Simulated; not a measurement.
# V4Si2O8, a composed functional: a self-consistent calculation at fixed positions

Program: an electronic-structure code (development build), plane waves with its own PAW datasets. The cell is a known structure type with other elements put in, at an estimated volume. It was generated, and needn't be a real material.

## Input

Lengths are in Å, energies in eV and positions fractional. Keys for the starting density, mixing and convergence are left out.

```yaml
crystal:
  lattice:
    - [0.0, 4.1102403, 4.1102403]
    - [4.1102403, 0.0, 4.1102403]
    - [4.1102403, 4.1102403, 0.0]
  atoms:
    - { symbol: V, position: [0.625, 0.625, 0.625] }
    - { symbol: V, position: [0.125, 0.625, 0.625] }
    - { symbol: V, position: [0.625, 0.625, 0.125] }
    - { symbol: V, position: [0.625, 0.125, 0.625] }
    - { symbol: Si, position: [0.0, 0.0, 0.0] }
    - { symbol: Si, position: [0.25, 0.25, 0.25] }
    - { symbol: O, position: [0.3678, 0.3678, 0.3678] }
    - { symbol: O, position: [0.3534, 0.8822, 0.8822] }
    - { symbol: O, position: [0.3678, 0.3678, 0.8966] }
    - { symbol: O, position: [0.8822, 0.3534, 0.8822] }
    - { symbol: O, position: [0.8966, 0.3678, 0.3678] }
    - { symbol: O, position: [0.8822, 0.8822, 0.8822] }
    - { symbol: O, position: [0.3678, 0.8966, 0.3678] }
    - { symbol: O, position: [0.8822, 0.8822, 0.3534] }
kpoints:
  mp_grid: { grid: [4, 4, 4], shift: [0.0, 0.0, 0.0] }
magnetization:
  spin_polarized: false
scf:
  occupations: { method: fermi_dirac }
  lower_state_search: "off"
hamiltonian:
  pseudopotentials: { kind: paw }
  xc:
    exchange: { pbe: { weight: 1.0, kappa: 0.737, mu: 0.1045 } }
    correlation: { pbe: { weight: 1.0, beta: 0.0492 } }
basis:
  ecutwfc: 420
```

## Result

- Free energy: -17226.8764 eV per cell, -1230.4912 eV per atom (its zero depends on the PAW datasets)
- Energy extrapolated to zero smearing: -17226.7477 eV per cell
- Valence electrons: 108
- k-points at the start of the run: 8
- Spin: not polarised

Electrons near each atom are the smooth valence density's integral over a sphere (radii in Å: V 1.40, Si 1.40, O 0.95). The spheres may overlap, only waves up to 11 Å⁻¹ are summed, and the values aren't ionic charges.

| Atom | Electrons |
|---|---|
| V 1 | 12.53 |
| V 2 | 12.53 |
| V 3 | 12.53 |
| V 4 | 12.53 |
| Si 5 | 6.43 |
| Si 6 | 6.43 |
| O 7 | 5.81 |
| O 8 | 5.81 |
| O 9 | 5.81 |
| O 10 | 5.81 |
| O 11 | 5.81 |
| O 12 | 5.81 |
| O 13 | 5.81 |
| O 14 | 5.81 |

Long-wave Fourier components of the smooth valence density, as its integral over the cell times exp(-iG·r), in electrons:

| h k l | d, Å | Re | Im |
|---|---|---|---|
| 0 0 1 | 4.746 | -10.8 | 10.8 |
| 0 1 0 | 4.746 | -10.8 | 10.8 |
| 1 0 0 | 4.746 | -10.8 | 10.8 |
| 1 1 1 | 4.746 | -10.8 | -10.8 |
| 0 1 -1 | 2.906 | 2.01 | 0.00 |
| 1 0 -1 | 2.906 | 2.01 | 0.00 |
| 1 1 2 | 2.906 | 2.01 | 0.00 |
| 1 2 1 | 2.906 | 2.01 | 0.00 |
| 1 -1 0 | 2.906 | 2.01 | 0.00 |
| 2 1 1 | 2.906 | 2.01 | 0.00 |
| 0 1 2 | 2.479 | 11.1 | 11.1 |
| 0 2 1 | 2.479 | 11.1 | 11.1 |
| 1 0 2 | 2.479 | 11.1 | 11.1 |
| 1 1 -1 | 2.479 | 11.1 | -11.1 |

This state isn't known to be the ground state.
